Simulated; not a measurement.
# SbF6, a composed functional: a self-consistent calculation at fixed positions

Program: an electronic-structure code (development build), plane waves with its own PAW datasets. The system is an isolated atom, molecule or cluster in a periodic box.

## Input

Lengths are in Å, energies in eV and positions fractional. Keys for the starting density, mixing and convergence are left out.

```yaml
crystal:
  lattice:
    - [11.462128, 0.0, 0.0]
    - [0.0, 11.143613, 0.0]
    - [0.0, 0.0, 11.288169]
  atoms:
    - { symbol: Sb, position: [0.495428698, 0.500256559, 0.503725328] }
    - { symbol: F, position: [0.449645516, 0.349382568, 0.42139221] }
    - { symbol: F, position: [0.660326256, 0.446281439, 0.498752631] }
    - { symbol: F, position: [0.544451391, 0.650617432, 0.571752254] }
    - { symbol: F, position: [0.339673744, 0.552904609, 0.497795471] }
    - { symbol: F, position: [0.476089258, 0.428070665, 0.655091616] }
    - { symbol: F, position: [0.527811761, 0.572248345, 0.344908384] }
kpoints:
  mp_grid: { grid: [1, 1, 1], shift: [0.0, 0.0, 0.0] }
magnetization:
  spin_polarized: true
scf:
  occupations: { method: gaussian, width: 0.1005 }
hamiltonian:
  pseudopotentials: { kind: paw }
  xc: { exchange: r2scan, correlation: pbe }
basis:
  ecutwfc: 500
```

## Result

- Free energy: -11353.1784 eV per cell, -1621.8826 eV per atom (its zero depends on the PAW datasets)
- Energy extrapolated to zero smearing: -11353.1574 eV per cell
- Valence electrons: 57
- k-points at the start of the run: 1
- Spin: collinear
- Total spin moment of the cell: about 1.0 μB

Electrons near each atom are the smooth valence density's integral over a sphere (radii in Å: Sb 1.40, F 0.96). The spheres may overlap, only waves up to 11 Å⁻¹ are summed, and the values aren't ionic charges. The spin moments are the program's own, from other spheres that don't overlap.

| Atom | Electrons | Spin moment, μB |
|---|---|---|
| Sb 1 | 13.81 | -0.01 |
| F 2 | 6.63 | 0.20 |
| F 3 | 6.64 | 0.20 |
| F 4 | 6.69 | 0.14 |
| F 5 | 6.73 | 0.08 |
| F 6 | 6.71 | 0.09 |
| F 7 | 6.61 | 0.26 |

Long-wave Fourier components of the smooth valence density, as its integral over the cell times exp(-iG·r), in electrons:

| h k l | d, Å | Re | Im |
|---|---|---|---|
| 1 0 0 | 11.462 | -48.2 | -0.49 |
| 0 0 1 | 11.288 | -47.8 | -0.07 |
| 0 1 0 | 11.144 | -47.5 | 0.00 |
| 1 0 1 | 8.043 | 39.5 | 0.41 |
| 1 0 -1 | 8.043 | 39.6 | 0.54 |
| 1 1 0 | 7.990 | 39.2 | 0.34 |
| 1 -1 0 | 7.990 | 40.1 | 0.46 |
| 0 1 1 | 7.930 | 39.8 | -0.16 |
| 0 1 -1 | 7.930 | 40.0 | -0.08 |
| 1 1 1 | 6.522 | -33.5 | 0.07 |
| 1 1 -1 | 6.522 | -32.3 | -0.55 |
| 1 -1 1 | 6.522 | -32.7 | -0.59 |
| 1 -1 -1 | 6.522 | -31.7 | -0.55 |
| 2 0 0 | 5.731 | 29.7 | 0.81 |

This state isn't known to be the ground state.
